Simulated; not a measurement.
# CoGa2Se4, HSE06: a self-consistent calculation at fixed positions

Program: an electronic-structure code (development build), plane waves with its own PAW datasets. The cell is a known structure type with other elements put in, at an estimated volume. It was generated, and needn't be a real material.

## Input

Lengths are in Å, energies in eV and positions fractional. Keys for the starting density, mixing and convergence are left out.

```yaml
crystal:
  lattice:
    - [3.830473, 0.0, 0.0]
    - [-1.915236, 3.31729, 0.0]
    - [0.0, 0.0, 12.638253]
  atoms:
    - { symbol: Co, position: [0.0, 0.0, 0.5] }
    - { symbol: Ga, position: [0.3333, 0.6667, 0.2092] }
    - { symbol: Ga, position: [0.6667, 0.3333, 0.7908] }
    - { symbol: Se, position: [0.3333, 0.6667, 0.8694] }
    - { symbol: Se, position: [0.6667, 0.3333, 0.1306] }
    - { symbol: Se, position: [0.3333, 0.6667, 0.3927] }
    - { symbol: Se, position: [0.6667, 0.3333, 0.6073] }
kpoints:
  mp_grid: { grid: [3, 3, 1], shift: [0, 0, 0] }
magnetization:
  spin_polarized: false
scf:
  occupations: { method: fermi_dirac }
hamiltonian:
  pseudopotentials: { kind: paw }
  xc: hse06
basis:
  ecutwfc: 420
```

## Result

The hybrid ran on the mesh above. Its free energy and density were then corrected to a 5×5×2 mesh, by adding the change that a PBE run showed between the two meshes.

- Free energy: -34575.8878 eV per cell, -4939.4125 eV per atom (its zero depends on the PAW datasets)
- Valence electrons: 107
- k-points at the start of the run: 4
- Spin: not polarised

Electrons near each atom are the smooth valence density's integral over a sphere (radii in Å: Co 1.39, Ga 1.40, Se 1.40). The spheres may overlap, only waves up to 11 Å⁻¹ are summed, and the values aren't ionic charges.

| Atom | Electrons |
|---|---|
| Co 1 | 16.33 |
| Ga 2 | 12.23 |
| Ga 3 | 12.23 |
| Se 4 | 15.14 |
| Se 5 | 15.14 |
| Se 6 | 15.11 |
| Se 7 | 15.11 |

Long-wave Fourier components of the smooth valence density, as its integral over the cell times exp(-iG·r), in electrons:

| h k l | d, Å | Re | Im |
|---|---|---|---|
| 0 0 1 | 12.638 | -13.4 | 0.00 |
| 0 0 2 | 6.319 | -0.21 | 0.00 |
| 0 0 3 | 4.213 | -37.5 | 0.00 |
| 0 1 0 | 3.317 | -19.5 | 0.00 |
| 1 0 0 | 3.317 | -19.5 | 0.00 |
| 1 -1 0 | 3.317 | -19.6 | 0.00 |
| 0 1 1 | 3.209 | -0.81 | 0.00 |
| 0 1 -1 | 3.209 | -27.8 | 0.00 |
| 1 0 1 | 3.209 | -27.8 | 0.00 |
| 1 0 -1 | 3.209 | -0.81 | 0.00 |
| 1 -1 1 | 3.209 | -0.81 | 0.00 |
| 1 -1 -1 | 3.209 | -27.8 | 0.00 |
| 0 0 4 | 3.160 | -20.1 | 0.00 |
| 0 1 2 | 2.937 | -10.4 | 0.00 |

This state isn't known to be the ground state.
